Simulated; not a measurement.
# CaMg2PSb, r2SCAN: a self-consistent calculation at fixed positions

Program: an electronic-structure code (development build), plane waves with its own PAW datasets. The cell is a crystal's, with a point defect. It was generated, and needn't be a real material.

## Input

Lengths are in Å, energies in eV and positions fractional. Keys for the starting density, mixing and convergence are left out.

```yaml
crystal:
  lattice:
    - [4.521992, -0.016627, 0.001303]
    - [-2.275396, 3.931181, 0.000486]
    - [0.002119, 0.002136, 7.331843]
  atoms:
    - { symbol: Ca, position: [0.023674, 0.954384, 0.975692] }
    - { symbol: Mg, position: [0.314439, 0.614178, 0.646317] }
    - { symbol: Mg, position: [0.620072, 0.315385, 0.38337] }
    - { symbol: P, position: [0.294182, 0.652523, 0.271771] }
    - { symbol: Sb, position: [0.614923, 0.296209, 0.724229] }
kpoints:
  mp_grid: { grid: [5, 5, 3], shift: [0.0, 0.5, 0.5] }
magnetization:
  spin_polarized: false
scf:
  occupations: { method: fermi_dirac }
  lower_state_search: "off"
hamiltonian:
  pseudopotentials: { kind: paw }
  xc: r2scan
basis:
  ecutwfc: 500
```

## Result

- Free energy: -12936.3060 eV per cell, -2587.2612 eV per atom (its zero depends on the PAW datasets)
- Energy extrapolated to zero smearing: -12936.3059 eV per cell
- Valence electrons: 50
- k-points at the start of the run: 38
- Spin: not polarised

Electrons near each atom are the smooth valence density's integral over a sphere (radii in Å: Ca 1.40, Mg 1.40, P 1.39, Sb 1.40). The spheres may overlap, only waves up to 11 Å⁻¹ are summed, and the values aren't ionic charges.

| Atom | Electrons |
|---|---|
| Ca 1 | 8.34 |
| Mg 2 | 9.09 |
| Mg 3 | 8.98 |
| P 4 | 4.39 |
| Sb 5 | 13.53 |

Long-wave Fourier components of the smooth valence density, as its integral over the cell times exp(-iG·r), in electrons:

| h k l | d, Å | Re | Im |
|---|---|---|---|
| 0 0 1 | 7.332 | -6.59 | 11.5 |
| 1 -1 0 | 3.930 | -5.38 | -10.4 |
| 0 1 0 | 3.923 | -7.43 | -8.17 |
| 1 0 0 | 3.905 | -11.1 | 1.52 |
| 0 0 2 | 3.666 | -7.54 | -0.39 |
| 1 -1 1 | 3.464 | 10.6 | -2.36 |
| 1 -1 -1 | 3.464 | 8.78 | 1.43 |
| 0 1 1 | 3.460 | 14.9 | 2.08 |
| 0 1 -1 | 3.458 | 9.48 | 8.18 |
| 1 0 1 | 3.448 | 13.4 | -5.86 |
| 1 0 -1 | 3.446 | 13.0 | 3.26 |
| 1 -1 2 | 2.681 | 19.1 | 3.57 |
| 1 -1 -2 | 2.680 | -1.86 | -0.45 |
| 0 1 2 | 2.679 | 15.7 | 10.1 |

This state isn't known to be the ground state.
